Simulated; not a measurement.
# Se4Cu2Al2, a composed functional: a self-consistent calculation at fixed positions

Program: an electronic-structure code (development build), plane waves with its own PAW datasets. The cell is a known structure type with other elements put in, then strained and with its atoms displaced. It was generated, and needn't be a real material.

## Input

Lengths are in Å, energies in eV and positions fractional. Keys for the starting density, mixing and convergence are left out.

```yaml
crystal:
  lattice:
    - [-0.034149, 5.807451, 0.002532]
    - [5.559428, -0.034149, -0.046346]
    - [2.808412, 2.884151, -5.757101]
  atoms:
    - { symbol: Se, position: [0.352098, 0.3871, 0.762067] }
    - { symbol: Se, position: [0.598654, 0.142442, 0.246254] }
    - { symbol: Se, position: [0.844311, 0.866137, 0.764923] }
    - { symbol: Se, position: [0.106845, 0.616098, 0.258278] }
    - { symbol: Cu, position: [0.983066, 0.991477, 0.002206] }
    - { symbol: Cu, position: [0.758749, 0.232414, 0.492254] }
    - { symbol: Al, position: [0.51094, 0.51842, 0.007457] }
    - { symbol: Al, position: [0.23992, 0.73571, 0.510442] }
kpoints:
  mp_grid: { grid: [4, 4, 3], shift: [0.5, 0.0, 0.5] }
magnetization:
  spin_polarized: false
scf:
  occupations: { method: fermi_dirac, width: 0.0252 }
  lower_state_search: "off"
hamiltonian:
  pseudopotentials: { kind: paw }
  xc: { exchange: b88, correlation: pbe }
basis:
  ecutwfc: 420
```

## Result

- Free energy: -36273.2496 eV per cell, -4534.1562 eV per atom (its zero depends on the PAW datasets)
- Energy extrapolated to zero smearing: -36273.2496 eV per cell
- Valence electrons: 108
- k-points at the start of the run: 24
- Spin: not polarised

Electrons near each atom are the smooth valence density's integral over a sphere (radii in Å: Se 1.40, Cu 1.40, Al 1.40). The spheres may overlap, only waves up to 11 Å⁻¹ are summed, and the values aren't ionic charges.

| Atom | Electrons |
|---|---|
| Se 1 | 15.10 |
| Se 2 | 15.18 |
| Se 3 | 15.25 |
| Se 4 | 15.12 |
| Cu 5 | 18.44 |
| Cu 6 | 18.48 |
| Al 7 | 2.32 |
| Al 8 | 2.04 |

Long-wave Fourier components of the smooth valence density, as the integral over the cell of the density times exp(-iG·r), in electrons:

| h k l | d, Å | Re | Im |
|---|---|---|---|
| 0 0 1 | 5.735 | 2.04 | -1.13 |
| 1 0 0 | 5.182 | 15.5 | 17.3 |
| 1 0 1 | 5.179 | 13.8 | -13.1 |
| 0 1 1 | 5.034 | 10.8 | 16.2 |
| 0 1 0 | 4.970 | 14.3 | -14.6 |
| 1 -1 0 | 4.040 | 0.31 | 3.95 |
| 1 1 1 | 3.992 | -0.07 | 0.97 |
| 1 -1 -1 | 3.322 | 41.5 | -47.3 |
| 1 1 2 | 3.293 | 32.9 | -41.9 |
| 1 -1 1 | 3.284 | 25.7 | 44.2 |
| 1 1 0 | 3.259 | 25.0 | 48.6 |
| 1 0 -1 | 3.194 | 12.9 | -11.7 |
| 1 0 2 | 3.192 | 15.3 | 17.5 |
| 0 1 2 | 3.174 | 18.2 | -14.4 |

This state isn't known to be the ground state.
